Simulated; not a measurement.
# Pr6Fe12, a composed functional: a self-consistent calculation at fixed positions

Program: an electronic-structure code (development build), plane waves with its own PAW datasets. The cell is a slab in vacuum. It was generated, and needn't be a real material.

## Input

Lengths are in Å, energies in eV and positions fractional. Keys for the starting density, mixing and convergence are left out.

```yaml
crystal:
  lattice:
    - [5.477157, 0.0, 0.0]
    - [0.409418, 7.771257, 0.0]
    - [0.0, 0.0, 24.39819492]
  atoms:
    - { symbol: Pr, position: [0.155183, 0.141528, 0.35603805] }
    - { symbol: Pr, position: [0.639154, 0.647656, 0.45879669] }
    - { symbol: Pr, position: [0.186976, 0.16019, 0.58397063] }
    - { symbol: Pr, position: [0.613768, 0.385435, 0.34838643] }
    - { symbol: Pr, position: [0.182255, 0.900304, 0.47377925] }
    - { symbol: Pr, position: [0.694388, 0.423764, 0.59634439] }
    - { symbol: Fe, position: [0.361029, 0.76835, 0.34862822] }
    - { symbol: Fe, position: [0.866613, 0.243491, 0.47123663] }
    - { symbol: Fe, position: [0.443638, 0.770416, 0.58313072] }
    - { symbol: Fe, position: [0.622097, 0.987754, 0.4122761] }
    - { symbol: Fe, position: [0.145547, 0.49179, 0.52240639] }
    - { symbol: Fe, position: [0.696794, 0.055003, 0.65161357] }
    - { symbol: Fe, position: [0.140358, 0.507305, 0.41057508] }
    - { symbol: Fe, position: [0.640385, 0.024884, 0.52825349] }
    - { symbol: Fe, position: [0.244483, 0.518975, 0.63818696] }
    - { symbol: Fe, position: [0.890383, 0.769636, 0.36018413] }
    - { symbol: Fe, position: [0.390851, 0.272467, 0.45972483] }
    - { symbol: Fe, position: [0.941305, 0.790764, 0.59112001] }
kpoints:
  mp_grid: { grid: [4, 3, 1], shift: [0.5, 0.0, 0.0] }
magnetization:
  spin_polarized: false
scf:
  occupations: { method: fermi_dirac }
  lower_state_search: "off"
hamiltonian:
  pseudopotentials: { kind: paw }
  xc: { exchange: pbe, correlation: vwn5 }
efield:
  axis: 3
  dipole_correction: true
basis:
  ecutwfc: 420
```

## Result

- Free energy: -96100.6647 eV per cell, -5338.9258 eV per atom (its zero depends on the PAW datasets)
- Energy extrapolated to zero smearing: -96098.9468 eV per cell
- Valence electrons: 270
- k-points at the start of the run: 6
- Spin: not polarised

Electrons near each atom are the smooth valence density's integral over a sphere (radii in Å: Pr 1.40, Fe 1.40). The spheres may overlap, only waves up to 11 Å⁻¹ are summed, and the values aren't ionic charges.

| Atom | Electrons |
|---|---|
| Pr 1 | 10.51 |
| Pr 2 | 10.50 |
| Pr 3 | 10.47 |
| Pr 4 | 10.48 |
| Pr 5 | 10.50 |
| Pr 6 | 10.48 |
| Fe 7 | 15.27 |
| Fe 8 | 15.37 |
| Fe 9 | 15.33 |
| Fe 10 | 15.47 |
| Fe 11 | 15.35 |
| Fe 12 | 15.09 |
| Fe 13 | 15.42 |
| Fe 14 | 15.39 |
| Fe 15 | 15.29 |
| Fe 16 | 15.34 |
| Fe 17 | 15.49 |
| Fe 18 | 15.22 |

Long-wave Fourier components of the smooth valence density, as its integral over the cell times exp(-iG·r), in electrons:

| h k l | d, Å | Re | Im |
|---|---|---|---|
| 0 0 1 | 24.398 | -217 | -14.3 |
| 0 0 2 | 12.199 | 96.2 | 15.0 |
| 0 0 3 | 8.133 | 15.5 | -3.09 |
| 0 1 0 | 7.771 | 3.98 | 10.0 |
| 0 1 1 | 7.405 | 1.64 | -3.73 |
| 0 1 -1 | 7.405 | -7.57 | -4.36 |
| 0 1 2 | 6.554 | 1.19 | -10.3 |
| 0 1 -2 | 6.554 | 0.99 | -10.8 |
| 0 0 4 | 6.099 | -60.1 | -7.78 |
| 0 1 3 | 5.619 | -15.4 | 25.1 |
| 0 1 -3 | 5.619 | 14.2 | 25.8 |
| 1 0 0 | 5.470 | -9.22 | -5.33 |
| 1 0 1 | 5.337 | 1.22 | 4.46 |
| 1 0 -1 | 5.337 | 11.3 | 4.69 |

This state isn't known to be the ground state.
